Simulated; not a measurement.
# V3CeB, a composed functional: a self-consistent calculation at fixed positions

Program: an electronic-structure code (development build), plane waves with its own PAW datasets. The cell is a known structure type with other elements put in, at an estimated volume. It was generated, and needn't be a real material.

## Input

Lengths are in Å, energies in eV and positions fractional. Keys for the starting density, mixing and convergence are left out.

```yaml
crystal:
  lattice:
    - [4.226995, 0.0, 0.0]
    - [0.0, 4.226995, 0.0]
    - [0.0, 0.0, 4.226995]
  atoms:
    - { symbol: V, position: [0.0, 0.5, 0.5], spin: 2.0 }
    - { symbol: V, position: [0.5, 0.0, 0.5], spin: 2.0 }
    - { symbol: V, position: [0.5, 0.5, 0.0], spin: 2.0 }
    - { symbol: Ce, position: [0.0, 0.0, 0.0], spin: 1.0 }
    - { symbol: B, position: [0.5, 0.5, 0.5] }
kpoints:
  mp_grid: { grid: [4, 4, 4], shift: [0, 0, 0] }
magnetization:
  spin_polarized: true
scf:
  occupations: { method: fermi_dirac, width: 0.0308 }
hamiltonian:
  pseudopotentials: { kind: paw }
  xc:
    exchange: pbe
    correlation: pbe
    exx: [{ coeff: 0.302, omega: 0.488 }, { coeff: 0.115 }]
basis:
  ecutwfc: 420
```

## Result

- Free energy: -15467.7937 eV per cell, -3093.5587 eV per atom (its zero depends on the PAW datasets)
- Energy extrapolated to zero smearing: -15467.7930 eV per cell
- Valence electrons: 54
- k-points at the start of the run: 10
- Spin: collinear
- Total spin moment of the cell: about 4.2 μB

Electrons near each atom are the smooth valence density's integral over a sphere (radii in Å: V 1.40, Ce 1.40, B 1.15). The spheres may overlap, only waves up to 11 Å⁻¹ are summed, and the values aren't ionic charges. The spin moments are the program's own, from other spheres that don't overlap.

| Atom | Electrons | Spin moment, μB |
|---|---|---|
| V 1 | 12.44 | 1.94 |
| V 2 | 12.43 | 1.94 |
| V 3 | 12.44 | -1.85 |
| Ce 4 | 9.58 | 1.02 |
| B 5 | 3.27 | -0.02 |

Long-wave Fourier components of the smooth valence density, as its integral over the cell times exp(-iG·r), in electrons:

| h k l | d, Å | Re | Im |
|---|---|---|---|
| 0 0 1 | 4.227 | -5.15 | 0.00 |
| 0 1 0 | 4.227 | -5.13 | 0.00 |
| 1 0 0 | 4.227 | -5.13 | 0.00 |
| 0 1 1 | 2.989 | -2.37 | 0.00 |
| 0 1 -1 | 2.989 | -2.37 | 0.00 |
| 1 0 1 | 2.989 | -2.37 | 0.00 |
| 1 0 -1 | 2.989 | -2.37 | 0.00 |
| 1 1 0 | 2.989 | -2.35 | 0.00 |
| 1 -1 0 | 2.989 | -2.36 | 0.00 |
| 1 1 1 | 2.441 | 23.0 | 0.00 |
| 1 1 -1 | 2.441 | 23.0 | 0.00 |
| 1 -1 1 | 2.441 | 23.0 | 0.00 |
| 1 -1 -1 | 2.441 | 23.0 | 0.00 |
| 0 0 2 | 2.114 | 20.7 | 0.00 |

This state isn't known to be the ground state. An open f shell has many self-consistent states, and a run often ends in a higher one.
